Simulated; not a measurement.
# WBr6K2, PBE: a self-consistent calculation at fixed positions

Program: an electronic-structure code (development build), plane waves with its own PAW datasets. The cell is a known structure type with other elements put in, then strained and with its atoms displaced. It was generated, and needn't be a real material.

## Input

Lengths are in Å, energies in eV and positions fractional. Keys for the starting density, mixing and convergence are left out.

```yaml
crystal:
  lattice:
    - [-0.053381, 5.462967, 5.251253]
    - [5.36531, 0.04439, 5.153481]
    - [5.212675, 5.212561, 0.197025]
  atoms:
    - { symbol: W, position: [0.992833, 0.002086, 0.006401] }
    - { symbol: Br, position: [0.76279, 0.229429, 0.244185] }
    - { symbol: Br, position: [0.225528, 0.769037, 0.238679] }
    - { symbol: Br, position: [0.240223, 0.763992, 0.754797] }
    - { symbol: Br, position: [0.765512, 0.244589, 0.752864] }
    - { symbol: Br, position: [0.242807, 0.247566, 0.76346] }
    - { symbol: Br, position: [0.756662, 0.774433, 0.230652] }
    - { symbol: K, position: [0.258158, 0.233861, 0.261117] }
    - { symbol: K, position: [0.739991, 0.755949, 0.748443] }
kpoints:
  mp_grid: { grid: [3, 3, 3], shift: [0.5, 0.0, 0.0] }
magnetization:
  spin_polarized: false
scf:
  occupations: { method: fermi_dirac }
  lower_state_search: "off"
hamiltonian:
  pseudopotentials: { kind: paw }
  xc: pbe
basis:
  ecutwfc: 420
```

## Result

- Free energy: -30168.3674 eV per cell, -3352.0408 eV per atom (its zero depends on the PAW datasets)
- Energy extrapolated to zero smearing: -30168.2258 eV per cell
- Valence electrons: 74
- k-points at the start of the run: 14
- Spin: not polarised

Electrons near each atom are the smooth valence density's integral over a sphere (radii in Å: W 1.40, Br 1.40, K 1.40). The spheres may overlap, only waves up to 11 Å⁻¹ are summed, and the values aren't ionic charges.

| Atom | Electrons |
|---|---|
| W 1 | 12.42 |
| Br 2 | 6.16 |
| Br 3 | 6.15 |
| Br 4 | 6.10 |
| Br 5 | 6.12 |
| Br 6 | 6.13 |
| Br 7 | 6.21 |
| K 8 | 7.78 |
| K 9 | 7.78 |

Long-wave Fourier components of the smooth valence density, as its integral over the cell times exp(-iG·r), in electrons:

| h k l | d, Å | Re | Im |
|---|---|---|---|
| 1 0 0 | 6.203 | 13.6 | 0.50 |
| 1 1 1 | 6.128 | 14.2 | -0.08 |
| 0 1 0 | 6.048 | 15.7 | -0.23 |
| 0 0 1 | 5.822 | 12.8 | -0.32 |
| 0 1 1 | 5.312 | 7.54 | -1.59 |
| 1 0 1 | 5.306 | 7.68 | -0.03 |
| 1 1 0 | 5.097 | 7.37 | 0.48 |
| 1 -1 0 | 3.830 | 13.0 | 0.46 |
| 2 1 1 | 3.785 | 13.0 | 0.61 |
| 1 2 1 | 3.716 | 12.9 | 0.70 |
| 1 1 2 | 3.682 | 12.7 | -1.37 |
| 1 0 -1 | 3.640 | 12.6 | 1.42 |
| 0 1 -1 | 3.575 | 12.6 | 2.26 |
| 2 0 1 | 3.270 | 8.26 | 0.18 |

This state isn't known to be the ground state.
